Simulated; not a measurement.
# Lu2ClP, r2SCAN: a self-consistent calculation at fixed positions

Program: an electronic-structure code (development build), plane waves with its own PAW datasets. The cell is a known structure type with other elements put in, then strained and with its atoms displaced. It was generated, and needn't be a real material.

## Input

Lengths are in Å, energies in eV and positions fractional. Keys for the starting density, mixing and convergence are left out.

```yaml
crystal:
  lattice:
    - [3.991537, 0.048788, -0.021999]
    - [-1.953517, 3.554101, 0.090889]
    - [-2.019439, 1.326751, 7.09064]
  atoms:
    - { symbol: Lu, position: [0.228676, 0.772634, 0.685712] }
    - { symbol: Lu, position: [0.771183, 0.236058, 0.307464] }
    - { symbol: Cl, position: [0.998015, 0.998608, 0.001198] }
    - { symbol: P, position: [0.504937, 0.495, 0.494989] }
kpoints:
  mp_grid: { grid: [5, 5, 3], shift: [0.5, 0.0, 0.0] }
magnetization:
  spin_polarized: false
scf:
  occupations: { method: gaussian, width: 0.0558 }
  lower_state_search: "off"
hamiltonian:
  pseudopotentials: { kind: paw }
  xc: r2scan
basis:
  ecutwfc: 500
```

## Result

- Free energy: -31336.0740 eV per cell, -7834.0185 eV per atom (its zero depends on the PAW datasets)
- Energy extrapolated to zero smearing: -31336.0729 eV per cell
- Valence electrons: 62
- k-points at the start of the run: 38
- Spin: not polarised

Electrons near each atom are the smooth valence density's integral over a sphere (radii in Å: Lu 1.40, Cl 1.28, P 1.39). The spheres may overlap, only waves up to 11 Å⁻¹ are summed, and the values aren't ionic charges.

| Atom | Electrons |
|---|---|
| Lu 1 | 22.85 |
| Lu 2 | 22.86 |
| Cl 3 | 6.19 |
| P 4 | 4.83 |

Long-wave Fourier components of the smooth valence density, as its integral over the cell times exp(-iG·r), in electrons:

| h k l | d, Å | Re | Im |
|---|---|---|---|
| 0 0 1 | 7.047 | -15.4 | -0.56 |
| 0 0 2 | 3.524 | -20.0 | -1.07 |
| 0 1 0 | 3.499 | 6.12 | -0.16 |
| 1 0 0 | 3.480 | 6.77 | 0.14 |
| 0 1 1 | 3.434 | -29.0 | 0.37 |
| 1 -1 -1 | 3.421 | 6.74 | 0.30 |
| 1 0 -1 | 3.329 | -28.8 | 0.67 |
| 1 -1 0 | 3.248 | -28.6 | -1.09 |
| 1 0 1 | 2.947 | 34.6 | 0.66 |
| 1 -1 -2 | 2.931 | 34.4 | -0.60 |
| 0 1 -1 | 2.901 | 34.4 | -1.39 |
| 0 1 2 | 2.793 | 21.6 | 0.13 |
| 1 0 -2 | 2.690 | 20.6 | -0.59 |
| 1 -1 1 | 2.632 | 20.2 | 0.97 |

This state isn't known to be the ground state.
